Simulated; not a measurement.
# Pb2CoTeO6, a composed functional: a self-consistent calculation at fixed positions

Program: an electronic-structure code (development build), plane waves with its own PAW datasets. The cell is strained, with displaced atoms. It was generated, and needn't be a real material.

## Input

Lengths are in Å, energies in eV and positions fractional. Keys for the starting density, mixing and convergence are left out.

```yaml
crystal:
  lattice:
    - [-3.107291, 2.749066, 3.764916]
    - [2.747005, -2.865036, 3.592106]
    - [3.132058, 2.889803, -3.846943]
  atoms:
    - { symbol: Pb, position: [0.227073, 0.709424, 0.470677] }
    - { symbol: Pb, position: [0.755435, 0.241489, 0.511255] }
    - { symbol: Co, position: [0.995136, 0.001405, 0.004598] }
    - { symbol: Te, position: [0.491947, 0.514003, 0.009539] }
    - { symbol: O, position: [0.295426, 0.277578, 0.553128] }
    - { symbol: O, position: [0.239419, 0.758633, 0.025566] }
    - { symbol: O, position: [0.694079, 0.704676, 0.428345] }
    - { symbol: O, position: [0.783091, 0.241437, 0.99576] }
    - { symbol: O, position: [0.276108, 0.253136, 0.996543] }
    - { symbol: O, position: [0.720891, 0.769959, 0.001296] }
kpoints:
  mp_grid: { grid: [2, 3, 3], shift: [0, 0, 0] }
magnetization:
  spin_polarized: false
scf:
  occupations: { method: fermi_dirac, width: 0.01 }
hamiltonian:
  pseudopotentials: { kind: paw }
  xc:
    exchange: pbe
    correlation: pbe
    exx: { coeff: 0.325, omega: 0.121 }
basis:
  ecutwfc: 420
```

## Result

The hybrid ran on the mesh above. Its free energy and density were then corrected to a 4×4×5 mesh, by adding the change that a PBE run showed between the two meshes.

- Free energy: -39325.5514 eV per cell, -3932.5551 eV per atom (its zero depends on the PAW datasets)
- Valence electrons: 97
- k-points at the start of the run: 10
- Spin: not polarised

Electrons near each atom are the smooth valence density's integral over a sphere (radii in Å: Pb 1.40, Co 1.39, Te 1.40, O 0.95). The spheres may overlap, only waves up to 11 Å⁻¹ are summed, and the values aren't ionic charges.

| Atom | Electrons |
|---|---|
| Pb 1 | 11.79 |
| Pb 2 | 11.76 |
| Co 3 | 17.19 |
| Te 4 | 16.23 |
| O 5 | 5.77 |
| O 6 | 5.76 |
| O 7 | 5.93 |
| O 8 | 5.73 |
| O 9 | 5.99 |
| O 10 | 5.90 |

Long-wave Fourier components of the smooth valence density, as its integral over the cell times exp(-iG·r), in electrons:

| h k l | d, Å | Re | Im |
|---|---|---|---|
| 1 0 -1 | 4.798 | 2.99 | -0.41 |
| 0 1 -1 | 4.535 | 0.31 | 0.48 |
| 1 0 0 | 4.406 | 0.74 | -0.29 |
| 0 1 0 | 4.385 | -0.49 | 0.39 |
| 0 0 1 | 4.075 | 17.7 | -3.31 |
| 1 -1 0 | 4.049 | 16.5 | 5.30 |
| 1 1 -1 | 3.666 | 16.5 | -0.77 |
| 1 -1 -1 | 2.930 | 26.8 | 1.80 |
| 1 1 -2 | 2.849 | 26.0 | 4.48 |
| 1 -1 1 | 2.818 | 26.8 | 1.89 |
| 2 0 -1 | 2.777 | 26.4 | 3.77 |
| 0 2 -1 | 2.662 | 24.3 | 3.53 |
| 1 1 0 | 2.617 | 25.0 | 1.81 |
| 1 0 -2 | 2.534 | 6.14 | -0.37 |

This state isn't known to be the ground state.
